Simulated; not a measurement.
# Mg3Sb2, PBE: a self-consistent calculation at fixed positions

Program: an electronic-structure code (development build), plane waves with its own PAW datasets. The cell is strained, with displaced atoms. It was generated, and needn't be a real material.

## Input

Lengths are in Å, energies in eV and positions fractional. Keys for the starting density, mixing and convergence are left out.

```yaml
crystal:
  lattice:
    - [2.314117, 3.994119, -0.019654]
    - [-2.390581, 4.038265, -0.031808]
    - [0.019214, -0.046968, 7.294981]
  atoms:
    - { symbol: Mg, position: [0.010038, 0.97862, 0.969778] }
    - { symbol: Sb, position: [0.339023, 0.308105, 0.239871] }
    - { symbol: Sb, position: [0.646579, 0.665541, 0.743939] }
    - { symbol: Mg, position: [0.291373, 0.310807, 0.636153] }
    - { symbol: Mg, position: [0.665724, 0.679755, 0.352826] }
kpoints:
  mp_grid: { grid: [5, 5, 3], shift: [0.0, 0.0, 0.0] }
magnetization:
  spin_polarized: false
scf:
  occupations: { method: fermi_dirac }
  lower_state_search: "off"
hamiltonian:
  pseudopotentials: { kind: paw }
  xc: pbe
basis:
  ecutwfc: 420
```

## Result

- Free energy: -18741.9610 eV per cell, -3748.3922 eV per atom (its zero depends on the PAW datasets)
- Energy extrapolated to zero smearing: -18741.9520 eV per cell
- Valence electrons: 60
- k-points at the start of the run: 38
- Spin: not polarised

Electrons near each atom are the smooth valence density's integral over a sphere (radii in Å: Mg 1.40, Sb 1.40). The spheres may overlap, only waves up to 11 Å⁻¹ are summed, and the values aren't ionic charges.

| Atom | Electrons |
|---|---|
| Mg 1 | 8.62 |
| Sb 2 | 13.23 |
| Sb 3 | 13.27 |
| Mg 4 | 8.93 |
| Mg 5 | 8.93 |

Long-wave Fourier components of the smooth valence density, as its integral over the cell times exp(-iG·r), in electrons:

| h k l | d, Å | Re | Im |
|---|---|---|---|
| 0 0 1 | 7.295 | -2.23 | 1.30 |
| 0 1 0 | 4.093 | -8.12 | 0.08 |
| 1 0 0 | 4.026 | -10.7 | -1.88 |
| 1 1 0 | 4.015 | -13.8 | -2.64 |
| 0 0 2 | 3.647 | -16.7 | 0.53 |
| 0 1 -1 | 3.586 | 18.9 | 0.21 |
| 0 1 1 | 3.553 | 3.37 | 0.88 |
| 1 1 -1 | 3.537 | 4.71 | -0.32 |
| 1 0 -1 | 3.528 | 16.6 | -2.70 |
| 1 0 1 | 3.522 | 4.99 | 1.77 |
| 1 1 1 | 3.499 | 22.4 | 4.63 |
| 0 1 -2 | 2.738 | 27.2 | -2.35 |
| 1 1 -2 | 2.717 | 6.53 | -2.57 |
| 0 1 2 | 2.708 | 1.43 | 3.44 |

This state isn't known to be the ground state.
